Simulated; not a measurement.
# SrSnHGa, PBE: a self-consistent calculation at fixed positions

Program: an electronic-structure code (development build), plane waves with its own PAW datasets. The cell is strained, with displaced atoms. It was generated, and needn't be a real material.

## Input

Lengths are in Å, energies in eV and positions fractional. Keys for the starting density, mixing and convergence are left out.

```yaml
crystal:
  lattice:
    - [4.479123, 0.001501, 0.00378]
    - [-2.238262, 3.877098, -0.003325]
    - [0.004378, -0.001919, 5.186401]
  atoms:
    - { symbol: Sr, position: [0.985249, 0.986086, 0.993456] }
    - { symbol: Sn, position: [0.370339, 0.693445, 0.430811] }
    - { symbol: H, position: [0.670758, 0.329564, 0.932173] }
    - { symbol: Ga, position: [0.661699, 0.38376, 0.589278] }
kpoints:
  mp_grid: { grid: [5, 5, 4], shift: [0.5, 0.0, 0.5] }
magnetization:
  spin_polarized: false
scf:
  occupations: { method: fermi_dirac }
  lower_state_search: "off"
hamiltonian:
  pseudopotentials: { kind: paw }
  xc: pbe
basis:
  ecutwfc: 420
```

## Result

- Free energy: -13368.8332 eV per cell, -3342.2083 eV per atom (its zero depends on the PAW datasets)
- Energy extrapolated to zero smearing: -13368.8312 eV per cell
- Valence electrons: 38
- k-points at the start of the run: 50
- Spin: not polarised

Electrons near each atom are the smooth valence density's integral over a sphere (radii in Å: Sr 1.40, Sn 1.40, H 0.66, Ga 1.40). The spheres may overlap, only waves up to 11 Å⁻¹ are summed, and the values aren't ionic charges.

| Atom | Electrons |
|---|---|
| Sr 1 | 8.01 |
| Sn 2 | 12.37 |
| H 3 | 0.65 |
| Ga 4 | 12.12 |

Long-wave Fourier components of the smooth valence density, as its integral over the cell times exp(-iG·r), in electrons:

| h k l | d, Å | Re | Im |
|---|---|---|---|
| 0 0 1 | 5.186 | -11.8 | 1.85 |
| 1 0 0 | 3.880 | -6.71 | 2.78 |
| 0 1 0 | 3.878 | -5.60 | 2.27 |
| 1 -1 0 | 3.878 | -0.75 | -1.85 |
| 1 0 1 | 3.108 | 6.73 | -0.16 |
| 1 -1 1 | 3.108 | 17.5 | 1.13 |
| 0 1 -1 | 3.107 | 6.05 | 0.29 |
| 1 0 -1 | 3.105 | 20.8 | -0.02 |
| 0 1 1 | 3.105 | 19.8 | -4.44 |
| 1 -1 -1 | 3.103 | 0.86 | -0.41 |
| 0 0 2 | 2.593 | 12.4 | -1.35 |
| 1 1 0 | 2.240 | 16.2 | -3.94 |
| 2 -1 0 | 2.240 | 16.2 | 1.27 |
| 1 -2 0 | 2.238 | 15.3 | 4.96 |

This state isn't known to be the ground state.
